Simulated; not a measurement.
# Br4Yb4O4, PBE: a self-consistent calculation at fixed positions

Program: an electronic-structure code (development build), plane waves with its own PAW datasets. The cell is strained, with displaced atoms. It was generated, and needn't be a real material.

## Input

Lengths are in Å, energies in eV and positions fractional. Keys for the starting density, mixing and convergence are left out.

```yaml
crystal:
  lattice:
    - [7.669012, 0.092658, 0.100424]
    - [0.046329, 3.82009, -0.084043]
    - [3.944742, -0.138181, 8.46309]
  atoms:
    - { symbol: Br, position: [0.173695, 0.509286, 0.662729] }
    - { symbol: Br, position: [0.663528, 0.510631, 0.665186] }
    - { symbol: Br, position: [0.088033, 0.026716, 0.331128] }
    - { symbol: Br, position: [0.585434, 0.004945, 0.329251] }
    - { symbol: Yb, position: [0.438842, 0.495151, 0.131033] }
    - { symbol: Yb, position: [0.931873, 0.495937, 0.128707] }
    - { symbol: Yb, position: [0.318885, 0.007878, 0.866802] }
    - { symbol: Yb, position: [0.813318, 0.992068, 0.868718] }
    - { symbol: O, position: [0.004696, 0.980068, 0.993796] }
    - { symbol: O, position: [0.499767, 0.986441, 0.006809] }
    - { symbol: O, position: [0.251463, 0.501847, 0.992066] }
    - { symbol: O, position: [0.754179, 0.498828, 0.002467] }
kpoints:
  mp_grid: { grid: [3, 5, 2], shift: [0.5, 0.5, 0.5] }
magnetization:
  spin_polarized: false
scf:
  occupations: { method: fermi_dirac }
  lower_state_search: "off"
hamiltonian:
  pseudopotentials: { kind: paw }
  xc: pbe
basis:
  ecutwfc: 420
```

## Result

- Free energy: -68601.0097 eV per cell, -5716.7508 eV per atom (its zero depends on the PAW datasets)
- Energy extrapolated to zero smearing: -68600.5139 eV per cell
- Valence electrons: 148
- k-points at the start of the run: 15
- Spin: not polarised

Electrons near each atom are the smooth valence density's integral over a sphere (radii in Å: Br 1.40, Yb 1.40, O 0.95). The spheres may overlap, only waves up to 11 Å⁻¹ are summed, and the values aren't ionic charges.

| Atom | Electrons |
|---|---|
| Br 1 | 6.06 |
| Br 2 | 6.07 |
| Br 3 | 6.06 |
| Br 4 | 6.08 |
| Yb 5 | 22.13 |
| Yb 6 | 22.14 |
| Yb 7 | 22.15 |
| Yb 8 | 22.12 |
| O 9 | 5.73 |
| O 10 | 5.75 |
| O 11 | 5.73 |
| O 12 | 5.76 |

Long-wave Fourier components of the smooth valence density, as the integral over the cell of the density times exp(-iG·r), in electrons:

| h k l | d, Å | Re | Im |
|---|---|---|---|
| 0 0 1 | 8.405 | 71.8 | 0.40 |
| 1 0 1 | 7.046 | 0.70 | 1.26 |
| 1 0 0 | 6.904 | -1.36 | 0.71 |
| 1 0 2 | 4.583 | 2.30 | 1.19 |
| 1 0 -1 | 4.466 | -1.09 | 0.85 |
| 0 0 2 | 4.202 | 6.43 | -0.10 |
| 2 0 1 | 3.833 | -0.04 | -0.12 |
| 0 1 0 | 3.816 | -0.13 | -0.21 |
| 0 1 -1 | 3.534 | 1.61 | -38.5 |
| 2 0 2 | 3.523 | 0.24 | -39.6 |
| 2 0 0 | 3.452 | 0.05 | 38.9 |
| 0 1 1 | 3.418 | -1.97 | 39.2 |
| 1 1 0 | 3.399 | -2.02 | 0.03 |
| 1 1 1 | 3.362 | -3.00 | -0.67 |

This state isn't known to be the ground state.
